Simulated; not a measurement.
# Si4Er2C4, r2SCAN: a self-consistent calculation at fixed positions

Program: an electronic-structure code (development build), plane waves with its own PAW datasets. The cell is a slab in vacuum. It was generated, and needn't be a real material.

## Input

Lengths are in Å, energies in eV and positions fractional. Keys for the starting density, mixing and convergence are left out.

```yaml
crystal:
  lattice:
    - [5.641836, 0.0, 0.0]
    - [0.092862, -3.790785, 0.0]
    - [0.0, 0.0, 21.46834645]
  atoms:
    - { symbol: Si, position: [0.368545, 0.520871, 0.53297081] }
    - { symbol: Si, position: [0.119979, 0.5093, 0.40167333] }
    - { symbol: Si, position: [0.651859, 0.475761, 0.60046171] }
    - { symbol: Si, position: [0.855397, 0.495006, 0.47062939] }
    - { symbol: Er, position: [0.996378, 0.994724, 0.56192314] }
    - { symbol: Er, position: [0.517006, 0.003398, 0.43663234] }
    - { symbol: C, position: [0.157292, 0.478187, 0.47649002] }
    - { symbol: C, position: [0.368261, 0.508737, 0.60406825] }
    - { symbol: C, position: [0.832877, 0.54326, 0.39593175] }
    - { symbol: C, position: [0.677403, 0.474876, 0.52275756] }
kpoints:
  mp_grid: { grid: [3, 5, 1], shift: [0.5, 0.5, 0.0] }
magnetization:
  spin_polarized: false
scf:
  occupations: { method: fermi_dirac }
  lower_state_search: standard
hamiltonian:
  pseudopotentials: { kind: paw }
  xc: r2scan
efield:
  axis: 3
  dipole_correction: true
basis:
  ecutwfc: 500
```

## Result

- Free energy: -27743.6177 eV per cell, -2774.3618 eV per atom (its zero depends on the PAW datasets)
- Energy extrapolated to zero smearing: -27743.2429 eV per cell
- Valence electrons: 76
- k-points at the start of the run: 8
- Spin: not polarised

Electrons near each atom are the smooth valence density's integral over a sphere (radii in Å: Si 1.40, Er 1.40, C 1.06). The spheres may overlap, only waves up to 11 Å⁻¹ are summed, and the values aren't ionic charges.

| Atom | Electrons |
|---|---|
| Si 1 | 5.85 |
| Si 2 | 5.00 |
| Si 3 | 4.96 |
| Si 4 | 6.38 |
| Er 5 | 20.07 |
| Er 6 | 20.03 |
| C 7 | 4.59 |
| C 8 | 4.35 |
| C 9 | 4.26 |
| C 10 | 4.74 |

Long-wave Fourier components of the smooth valence density, as its integral over the cell times exp(-iG·r), in electrons:

| h k l | d, Å | Re | Im |
|---|---|---|---|
| 0 0 1 | 21.468 | -68.2 | -0.07 |
| 0 0 2 | 10.734 | 47.9 | 0.11 |
| 0 0 3 | 7.156 | -22.3 | -0.10 |
| 1 0 0 | 5.640 | 0.08 | 3.68 |
| 1 0 1 | 5.455 | 1.56 | 5.33 |
| 1 0 -1 | 5.455 | -2.00 | -11.9 |
| 0 0 4 | 5.367 | -0.92 | -0.01 |
| 1 0 2 | 4.993 | -2.25 | -14.5 |
| 1 0 -2 | 4.993 | 3.37 | 19.0 |
| 1 0 3 | 4.430 | 1.67 | 22.3 |
| 1 0 -3 | 4.430 | -3.56 | -24.2 |
| 0 0 5 | 4.294 | 16.9 | 0.23 |
| 1 0 4 | 3.888 | -0.04 | -27.0 |
| 1 0 -4 | 3.888 | 2.42 | 26.5 |

This state isn't known to be the ground state.
